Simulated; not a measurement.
# GeMg2, HSE06 with spin-orbit coupling: a self-consistent calculation at fixed positions

Program: an electronic-structure code (development build), plane waves with its own PAW datasets. The cell matches entry 9009014 of the Crystallography Open Database, at 1.040 times its volume per atom.

## Input

Lengths are in Å, energies in eV and positions fractional. Keys for the starting density, mixing and convergence are left out.

```yaml
crystal:
  lattice:
    - [0.0, 3.230881, 3.230881]
    - [3.230881, 0.0, 3.230881]
    - [3.230881, 3.230881, 0.0]
  atoms:
    - { symbol: Ge, position: [0.0, 0.0, 0.0] }
    - { symbol: Mg, position: [0.25, 0.25, 0.25] }
    - { symbol: Mg, position: [0.75, 0.75, 0.75] }
kpoints:
  mp_grid: { grid: [3, 3, 3], shift: [0, 0, 0] }
magnetization:
  noncollinear: true
  spin_orbit: true
scf:
  occupations: { method: fermi_dirac, width: 0.0127 }
hamiltonian:
  pseudopotentials: { kind: paw_fr }
  xc: hse06
basis:
  ecutwfc: 420
```

## Result

The hybrid ran on the mesh above. Its free energy and density were then corrected to a 5×5×5 mesh, by adding the change that a PBE run showed between the two meshes.

- Free energy: -8144.3092 eV per cell, -2714.7697 eV per atom (its zero depends on the PAW datasets)
- Valence electrons: 34
- k-points at the start of the run: 4
- Spin: spinor wavefunctions, with every site's spin moment under 0.01 μB

Electrons near each atom are the smooth valence density's integral over a sphere (radii in Å: Ge 1.40, Mg 1.40). The spheres may overlap, only waves up to 11 Å⁻¹ are summed, and the values aren't ionic charges.

| Atom | Electrons |
|---|---|
| Ge 1 | 13.00 |
| Mg 2 | 8.87 |
| Mg 3 | 8.87 |

Long-wave Fourier components of the smooth valence density, as its integral over the cell times exp(-iG·r), in electrons:

| h k l | d, Å | Re | Im |
|---|---|---|---|
| 0 0 1 | 3.731 | 11.0 | 0.00 |
| 0 1 0 | 3.731 | 11.0 | 0.00 |
| 1 0 0 | 3.731 | 11.0 | 0.00 |
| 1 1 1 | 3.731 | 11.0 | 0.00 |
| 0 1 1 | 3.231 | -4.41 | 0.00 |
| 1 0 1 | 3.231 | -4.41 | 0.00 |
| 1 1 0 | 3.231 | -4.41 | 0.00 |
| 0 1 -1 | 2.285 | 20.4 | 0.00 |
| 1 0 -1 | 2.285 | 20.4 | 0.00 |
| 1 1 2 | 2.285 | 20.4 | 0.00 |
| 1 2 1 | 2.285 | 20.4 | 0.00 |
| 1 -1 0 | 2.285 | 20.4 | 0.00 |
| 2 1 1 | 2.285 | 20.4 | 0.00 |
| 1 1 -1 | 1.948 | 7.01 | 0.00 |

This state isn't known to be the ground state.
